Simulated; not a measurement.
# NBrH4, r2SCAN: a self-consistent calculation at fixed positions

Program: an electronic-structure code (development build), plane waves with its own PAW datasets. The cell is strained, with displaced atoms. It was generated, and needn't be a real material.

## Input

Lengths are in Å, energies in eV and positions fractional. Keys for the starting density, mixing and convergence are left out.

```yaml
crystal:
  lattice:
    - [4.25055, 0.057537, -0.037249]
    - [0.057537, 4.108124, -0.031099]
    - [-0.037249, -0.031099, 4.038935]
  atoms:
    - { symbol: "N", position: [0.00096, 0.994617, 0.983856] }
    - { symbol: Br, position: [0.50463, 0.505235, 0.495344] }
    - { symbol: H, position: [0.13873, 0.164415, 0.144423] }
    - { symbol: H, position: [0.143965, 0.848873, 0.85318] }
    - { symbol: H, position: [0.85371, 0.853917, 0.154223] }
    - { symbol: H, position: [0.858188, 0.140261, 0.854494] }
kpoints:
  mp_grid: { grid: [4, 5, 5], shift: [0.0, 0.0, 0.5] }
magnetization:
  spin_polarized: false
scf:
  occupations: { method: fermi_dirac }
  lower_state_search: "off"
hamiltonian:
  pseudopotentials: { kind: paw }
  xc: r2scan
basis:
  ecutwfc: 500
```

## Result

- Free energy: -3244.5491 eV per cell, -540.7582 eV per atom (its zero depends on the PAW datasets)
- Energy extrapolated to zero smearing: -3244.5491 eV per cell
- Valence electrons: 16
- k-points at the start of the run: 51
- Spin: not polarised

Electrons near each atom are the smooth valence density's integral over a sphere (radii in Å: N 1.02, Br 1.40, H 0.66). The spheres may overlap, only waves up to 11 Å⁻¹ are summed, and the values aren't ionic charges.

| Atom | Electrons |
|---|---|
| N 1 | 5.58 |
| Br 2 | 6.10 |
| H 3 | 0.77 |
| H 4 | 0.98 |
| H 5 | 0.77 |
| H 6 | 1.00 |

Long-wave Fourier components of the smooth valence density, as its integral over the cell times exp(-iG·r), in electrons:

| h k l | d, Å | Re | Im |
|---|---|---|---|
| 1 0 0 | 4.249 | 1.17 | 0.12 |
| 0 1 0 | 4.107 | 1.15 | 0.27 |
| 0 0 1 | 4.038 | 1.19 | 0.27 |
| 1 1 0 | 2.994 | 7.10 | -0.05 |
| 1 0 -1 | 2.953 | 6.97 | -0.54 |
| 1 -1 0 | 2.913 | 6.89 | -0.03 |
| 1 0 1 | 2.901 | 6.86 | 0.32 |
| 0 1 -1 | 2.901 | 6.82 | -0.47 |
| 0 1 1 | 2.858 | 6.62 | 0.44 |
| 1 1 -1 | 2.432 | 1.57 | -0.91 |
| 1 1 1 | 2.379 | 1.58 | 1.24 |
| 1 -1 -1 | 2.364 | 1.58 | 0.49 |
| 1 -1 1 | 2.361 | 1.67 | -0.61 |
| 2 0 0 | 2.124 | 3.14 | -0.08 |

This state isn't known to be the ground state.
